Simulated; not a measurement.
# O2Pa2Br6, r2SCAN: a self-consistent calculation at fixed positions

Program: an electronic-structure code (development build), plane waves with its own PAW datasets. The cell matches entry 2106490 of the Crystallography Open Database, at 0.987 times its volume per atom.

## Input

Lengths are in Å, energies in eV and positions fractional. Keys for the starting density, mixing and convergence are left out.

```yaml
crystal:
  lattice:
    - [0.0, 3.854511, 0.0]
    - [8.419483, -1.927256, 0.0]
    - [3.731338, 0.0, -8.512346]
  atoms:
    - { symbol: O, position: [0.731, 0.462, 0.579] }
    - { symbol: O, position: [0.269, 0.538, 0.421] }
    - { symbol: Pa, position: [0.196, 0.392, 0.6849] }
    - { symbol: Pa, position: [0.804, 0.608, 0.3151] }
    - { symbol: Br, position: [0.33, 0.66, 0.7505] }
    - { symbol: Br, position: [0.67, 0.34, 0.2495] }
    - { symbol: Br, position: [0.6169, 0.2338, 0.9341] }
    - { symbol: Br, position: [0.3831, 0.7662, 0.0659] }
    - { symbol: Br, position: [0.0479, 0.0958, 0.6497] }
    - { symbol: Br, position: [0.9521, 0.9042, 0.3503] }
kpoints:
  mp_grid: { grid: [5, 3, 2], shift: [0.5, 0.5, 0.0] }
magnetization:
  spin_polarized: false
scf:
  occupations: { method: fermi_dirac }
  lower_state_search: "off"
hamiltonian:
  pseudopotentials: { kind: paw }
  xc: r2scan
basis:
  ecutwfc: 500
```

## Result

- Free energy: -45226.6359 eV per cell, -4522.6636 eV per atom (its zero depends on the PAW datasets)
- Energy extrapolated to zero smearing: -45226.6358 eV per cell
- Valence electrons: 80
- k-points at the start of the run: 16
- Spin: not polarised

Electrons near each atom are the smooth valence density's integral over a sphere (radii in Å: O 0.95, Pa 1.40, Br 1.40). The spheres may overlap, only waves up to 11 Å⁻¹ are summed, and the values aren't ionic charges.

| Atom | Electrons |
|---|---|
| O 1 | 5.88 |
| O 2 | 5.88 |
| Pa 3 | 9.88 |
| Pa 4 | 9.88 |
| Br 5 | 6.17 |
| Br 6 | 6.17 |
| Br 7 | 6.14 |
| Br 8 | 6.14 |
| Br 9 | 6.13 |
| Br 10 | 6.13 |

Long-wave Fourier components of the smooth valence density, as its integral over the cell times exp(-iG·r), in electrons:

| h k l | d, Å | Re | Im |
|---|---|---|---|
| 0 0 1 | 8.512 | -14.9 | 0.00 |
| 0 1 0 | 7.711 | -23.1 | 0.00 |
| 0 1 1 | 7.375 | 25.1 | 0.00 |
| 0 1 -1 | 4.831 | -0.56 | 0.00 |
| 0 1 2 | 4.586 | -1.41 | 0.00 |
| 0 0 2 | 4.256 | -10.2 | 0.00 |
| 0 2 1 | 4.203 | -18.7 | 0.00 |
| 0 2 0 | 3.856 | 3.33 | 0.00 |
| 1 0 0 | 3.740 | 0.93 | 0.00 |
| 1 -1 0 | 3.740 | 0.93 | 0.00 |
| 0 2 2 | 3.688 | 7.22 | 0.00 |
| 1 0 1 | 3.553 | 2.21 | 0.00 |
| 1 -1 -1 | 3.553 | 2.21 | 0.00 |
| 1 0 -1 | 3.307 | -19.4 | 0.00 |

This state isn't known to be the ground state.
